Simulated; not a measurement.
# Ga2Se4Cd, r2SCAN with spin-orbit coupling: a self-consistent calculation at fixed positions

Program: an electronic-structure code (development build), plane waves with its own PAW datasets. The cell is strained, with displaced atoms. It was generated, and needn't be a real material.

## Input

Lengths are in Å, energies in eV and positions fractional. Keys for the starting density, mixing and convergence are left out.

```yaml
crystal:
  lattice:
    - [-0.054843, 5.428081, -0.052831]
    - [5.34086, -0.054843, 0.081861]
    - [2.563823, 2.737723, -5.306531]
  atoms:
    - { symbol: Ga, position: [0.717475, 0.185315, 0.531103] }
    - { symbol: Se, position: [0.409939, 0.439864, 0.703385] }
    - { symbol: Se, position: [0.551114, 0.079926, 0.295237] }
    - { symbol: Se, position: [0.849687, 0.776134, 0.758899] }
    - { symbol: Se, position: [0.192779, 0.618836, 0.286181] }
    - { symbol: Ga, position: [0.496172, 0.546735, 0.007804] }
    - { symbol: Cd, position: [0.002452, 0.001621, 0.990744] }
kpoints:
  mp_grid: { grid: [4, 4, 4], shift: [0.0, 0.5, 0.0] }
magnetization:
  noncollinear: true
  spin_orbit: true
scf:
  occupations: { method: fermi_dirac }
hamiltonian:
  pseudopotentials: { kind: paw_fr }
  xc: r2scan
basis:
  ecutwfc: 500
```

## Result

- Free energy: -37735.8373 eV per cell, -5390.8339 eV per atom (its zero depends on the PAW datasets)
- Energy extrapolated to zero smearing: -37735.8372 eV per cell
- Valence electrons: 110
- k-points at the start of the run: 32
- Spin: spinor wavefunctions, with every site's spin moment under 0.01 μB

Electrons near each atom are the smooth valence density's integral over a sphere (radii in Å: Ga 1.40, Se 1.40, Cd 1.40). The spheres may overlap, only waves up to 11 Å⁻¹ are summed, and the values aren't ionic charges.

| Atom | Electrons |
|---|---|
| Ga 1 | 12.10 |
| Se 2 | 15.17 |
| Se 3 | 15.18 |
| Se 4 | 15.69 |
| Se 5 | 15.34 |
| Ga 6 | 13.37 |
| Cd 7 | 18.78 |

Long-wave Fourier components of the smooth valence density, as the integral over the cell of the density times exp(-iG·r), in electrons:

| h k l | d, Å | Re | Im |
|---|---|---|---|
| 0 0 1 | 5.319 | 7.16 | 2.87 |
| 1 0 1 | 4.871 | -0.06 | -0.86 |
| 0 1 0 | 4.829 | 2.11 | 4.03 |
| 1 0 0 | 4.797 | -7.99 | 5.43 |
| 0 1 1 | 4.715 | 1.00 | 5.50 |
| 1 -1 0 | 3.844 | 15.1 | 5.24 |
| 1 1 1 | 3.768 | 15.9 | -12.5 |
| 1 -1 1 | 3.168 | 40.3 | 39.5 |
| 1 1 0 | 3.086 | 25.4 | 37.9 |
| 1 -1 -1 | 3.065 | 28.1 | -39.6 |
| 1 1 2 | 3.063 | 31.1 | -38.2 |
| 0 1 -1 | 2.995 | 6.38 | 19.5 |
| 1 0 2 | 2.994 | 10.9 | 15.0 |
| 1 0 -1 | 2.943 | 22.6 | -10.0 |

This state isn't known to be the ground state.
